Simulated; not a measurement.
# CsDyBr3, r2SCANh: a self-consistent calculation at fixed positions

Program: an electronic-structure code (development build), plane waves with its own PAW datasets. The cell is a known structure type with other elements put in, at an estimated volume. It was generated, and needn't be a real material.

## Input

Lengths are in Å, energies in eV and positions fractional. Keys for the starting density, mixing and convergence are left out.

```yaml
crystal:
  lattice:
    - [5.699083, 0.0, 0.0]
    - [0.0, 5.699083, 0.0]
    - [0.0, 0.0, 5.730699]
  atoms:
    - { symbol: Cs, position: [0.0, 0.0, 0.0] }
    - { symbol: Dy, position: [0.5, 0.5, 0.512] }
    - { symbol: Br, position: [0.5, 0.5, 0.974] }
    - { symbol: Br, position: [0.0, 0.5, 0.5] }
    - { symbol: Br, position: [0.5, 0.0, 0.5] }
kpoints:
  mp_grid: { grid: [2, 2, 2], shift: [0, 0, 0] }
magnetization:
  spin_polarized: false
scf:
  occupations: { method: fermi_dirac }
hamiltonian:
  pseudopotentials: { kind: paw }
  xc: r2scanh
basis:
  ecutwfc: 500
```

## Result

The hybrid ran on the mesh above. Its free energy and density were then corrected to a 3×3×3 mesh, by adding the change that an r2SCAN run showed between the two meshes.

- Free energy: -24685.7495 eV per cell, -4937.1499 eV per atom (its zero depends on the PAW datasets)
- Valence electrons: 50
- Spin: not polarised

Electrons near each atom are the smooth valence density's integral over a sphere (radii in Å: Cs 1.40, Dy 1.40, Br 1.40). The spheres may overlap, only waves up to 11 Å⁻¹ are summed, and the values aren't ionic charges.

| Atom | Electrons |
|---|---|
| Cs 1 | 6.67 |
| Dy 2 | 18.01 |
| Br 3 | 6.19 |
| Br 4 | 6.16 |
| Br 5 | 6.17 |

Long-wave Fourier components of the smooth valence density, as its integral over the cell times exp(-iG·r), in electrons:

| h k l | d, Å | Re | Im |
|---|---|---|---|
| 0 0 1 | 5.731 | -16.4 | 2.23 |
| 0 1 0 | 5.699 | -16.3 | 0.00 |
| 1 0 0 | 5.699 | -16.4 | 0.00 |
| 0 1 1 | 4.041 | 15.4 | -1.88 |
| 0 1 -1 | 4.041 | 15.4 | 1.88 |
| 1 0 1 | 4.041 | 15.4 | -1.88 |
| 1 0 -1 | 4.041 | 15.4 | 1.88 |
| 1 1 0 | 4.030 | 15.4 | 0.00 |
| 1 -1 0 | 4.030 | 15.4 | 0.00 |
| 1 1 1 | 3.296 | 0.14 | 1.61 |
| 1 1 -1 | 3.296 | 0.14 | -1.61 |
| 1 -1 1 | 3.296 | 0.14 | 1.61 |
| 1 -1 -1 | 3.296 | 0.14 | -1.61 |
| 0 0 2 | 2.865 | 22.8 | -0.99 |

A later search on this cell and these settings reached a lower state, so the state above isn't the ground state.
